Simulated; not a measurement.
# K2PtCl6, a composed functional: a self-consistent calculation at fixed positions

Program: an electronic-structure code (development build), plane waves with its own PAW datasets. The cell is strained, with displaced atoms. It was generated, and needn't be a real material.

## Input

Lengths are in Å, energies in eV and positions fractional. Keys for the starting density, mixing and convergence are left out.

```yaml
crystal:
  lattice:
    - [-0.075295, 4.744502, 4.828625]
    - [4.765384, -0.165285, 4.918615]
    - [4.507798, 4.576906, 0.092301]
  atoms:
    - { symbol: K, position: [0.249665, 0.283983, 0.253057] }
    - { symbol: K, position: [0.749038, 0.743814, 0.74048] }
    - { symbol: Pt, position: [0.979313, 0.985973, 0.042625] }
    - { symbol: Cl, position: [0.776612, 0.24471, 0.24265] }
    - { symbol: Cl, position: [0.216885, 0.764332, 0.275339] }
    - { symbol: Cl, position: [0.26225, 0.725881, 0.768567] }
    - { symbol: Cl, position: [0.738805, 0.254847, 0.74849] }
    - { symbol: Cl, position: [0.263672, 0.240055, 0.733357] }
    - { symbol: Cl, position: [0.77689, 0.753344, 0.216685] }
kpoints:
  mp_grid: { grid: [2, 2, 2], shift: [0, 0, 0] }
magnetization:
  spin_polarized: false
scf:
  occupations: { method: gaussian, width: 0.108 }
hamiltonian:
  pseudopotentials: { kind: paw }
  xc:
    exchange: pbe
    correlation: pbe
    exx: { coeff: 0.345, omega: 0.131 }
basis:
  ecutwfc: 420
```

## Result

The hybrid ran on the mesh above. Its free energy and density were then corrected to a 3×3×4 mesh, by adding the change that a PBE run showed between the two meshes.

- Free energy: -22096.4737 eV per cell, -2455.1637 eV per atom (its zero depends on the PAW datasets)
- Valence electrons: 78
- k-points at the start of the run: 8
- Spin: not polarised

Electrons near each atom are the smooth valence density's integral over a sphere (radii in Å: K 1.40, Pt 1.40, Cl 1.28). The spheres may overlap, only waves up to 11 Å⁻¹ are summed, and the values aren't ionic charges.

| Atom | Electrons |
|---|---|
| K 1 | 7.82 |
| K 2 | 7.81 |
| Pt 3 | 17.24 |
| Cl 4 | 6.38 |
| Cl 5 | 6.32 |
| Cl 6 | 6.21 |
| Cl 7 | 6.19 |
| Cl 8 | 6.20 |
| Cl 9 | 6.43 |

Long-wave Fourier components of the smooth valence density, as the integral over the cell of the density times exp(-iG·r), in electrons:

| h k l | d, Å | Re | Im |
|---|---|---|---|
| 0 1 0 | 5.680 | 13.5 | 1.33 |
| 1 0 0 | 5.539 | 16.8 | 1.83 |
| 1 1 1 | 5.417 | 17.0 | -0.82 |
| 0 0 1 | 5.278 | 14.3 | -3.58 |
| 1 1 0 | 4.825 | 11.2 | 5.96 |
| 1 0 1 | 4.734 | 11.0 | -4.37 |
| 0 1 1 | 4.663 | 10.8 | -1.81 |
| 1 -1 0 | 3.446 | 14.9 | 0.46 |
| 1 2 1 | 3.419 | 14.0 | -2.42 |
| 2 1 1 | 3.384 | 14.3 | -1.73 |
| 0 1 -1 | 3.375 | 13.7 | 4.96 |
| 1 0 -1 | 3.290 | 13.6 | 8.88 |
| 1 1 2 | 3.211 | 13.3 | -1.15 |
| 1 2 0 | 2.945 | 10.5 | 2.74 |

This state isn't known to be the ground state.
